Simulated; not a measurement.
# Pd5Sr, PBE with spin-orbit coupling: a self-consistent calculation at fixed positions

Program: an electronic-structure code (development build), plane waves with its own PAW datasets. The cell is strained, with displaced atoms. It was generated, and needn't be a real material.

## Input

Lengths are in Å, energies in eV and positions fractional. Keys for the starting density, mixing and convergence are left out.

```yaml
crystal:
  lattice:
    - [2.591219, 4.604659, 0.032759]
    - [-2.621603, 4.622201, 0.034046]
    - [-0.00105, 0.031469, 4.382204]
  atoms:
    - { symbol: Pd, position: [0.353179, 0.326002, 0.998075], spin: 1, spin_axis: [-0.00024, 0.00718, 0.99997] }
    - { symbol: Pd, position: [0.636089, 0.673815, 0.038623], spin: -1, spin_axis: [-0.00024, 0.00718, 0.99997] }
    - { symbol: Pd, position: [0.522386, 0.491493, 0.521169], spin: 1, spin_axis: [-0.00024, 0.00718, 0.99997] }
    - { symbol: Pd, position: [0.489126, 4.4e-05, 0.516023], spin: -1, spin_axis: [-0.00024, 0.00718, 0.99997] }
    - { symbol: Pd, position: [0.975954, 0.502467, 0.508981], spin: 1, spin_axis: [-0.00024, 0.00718, 0.99997] }
    - { symbol: Sr, position: [0.985645, 0.990164, 0.984298] }
kpoints:
  mp_grid: { grid: [4, 4, 4], shift: [0.0, 0.0, 0.5] }
magnetization:
  noncollinear: true
  spin_orbit: true
scf:
  occupations: { method: fermi_dirac, width: 0.0104 }
hamiltonian:
  pseudopotentials: { kind: paw_fr }
  xc: pbe
basis:
  ecutwfc: 420
```

## Result

- Free energy: -38420.6904 eV per cell, -6403.4484 eV per atom (its zero depends on the PAW datasets)
- Energy extrapolated to zero smearing: -38420.6895 eV per cell
- Valence electrons: 100
- k-points at the start of the run: 64
- Spin: spinor wavefunctions
- Total spin moment of the cell: about (0.1, 0.0, 0.6) μB

Electrons near each atom are the smooth valence density's integral over a sphere (radii in Å: Pd 1.40, Sr 1.40). The spheres may overlap, only waves up to 11 Å⁻¹ are summed, and the values aren't ionic charges. The spin moments are the program's own, under a smooth weight round each atom that overlaps its neighbours', so an atom can show some of a neighbour's spin and they needn't add up to the total.

| Atom | Electrons | Spin moment (x, y, z), μB |
|---|---|---|
| Pd 1 | 17.40 | 0.01, -0.01, 0.11 |
| Pd 2 | 17.49 | 0.01, -0.01, 0.11 |
| Pd 3 | 17.55 | 0.01, -0.01, 0.10 |
| Pd 4 | 17.49 | 0.01, -0.01, 0.09 |
| Pd 5 | 17.48 | 0.01, -0.01, 0.12 |
| Sr 6 | 8.14 | 0.00, 0.00, 0.00 |

Long-wave Fourier components of the smooth valence density, as its integral over the cell times exp(-iG·r), in electrons:

| h k l | d, Å | Re | Im |
|---|---|---|---|
| 1 1 0 | 4.613 | -19.8 | -3.66 |
| 0 1 0 | 4.551 | -21.5 | -0.15 |
| 1 0 0 | 4.526 | -26.5 | 3.26 |
| 0 0 1 | 4.382 | -8.06 | 1.55 |
| 1 1 1 | 3.200 | 4.80 | 5.50 |
| 0 1 1 | 3.168 | 8.70 | 1.13 |
| 1 0 1 | 3.159 | 3.78 | -2.84 |
| 1 1 -1 | 3.154 | 9.93 | 3.04 |
| 0 1 -1 | 3.145 | 3.11 | -0.26 |
| 1 0 -1 | 3.138 | -0.29 | -3.19 |
| 1 2 0 | 2.656 | 14.1 | 2.46 |
| 2 1 0 | 2.641 | 13.8 | 3.08 |
| 1 -1 0 | 2.606 | 13.4 | -3.62 |
| 2 2 0 | 2.307 | 17.1 | 2.13 |

This state isn't known to be the ground state.
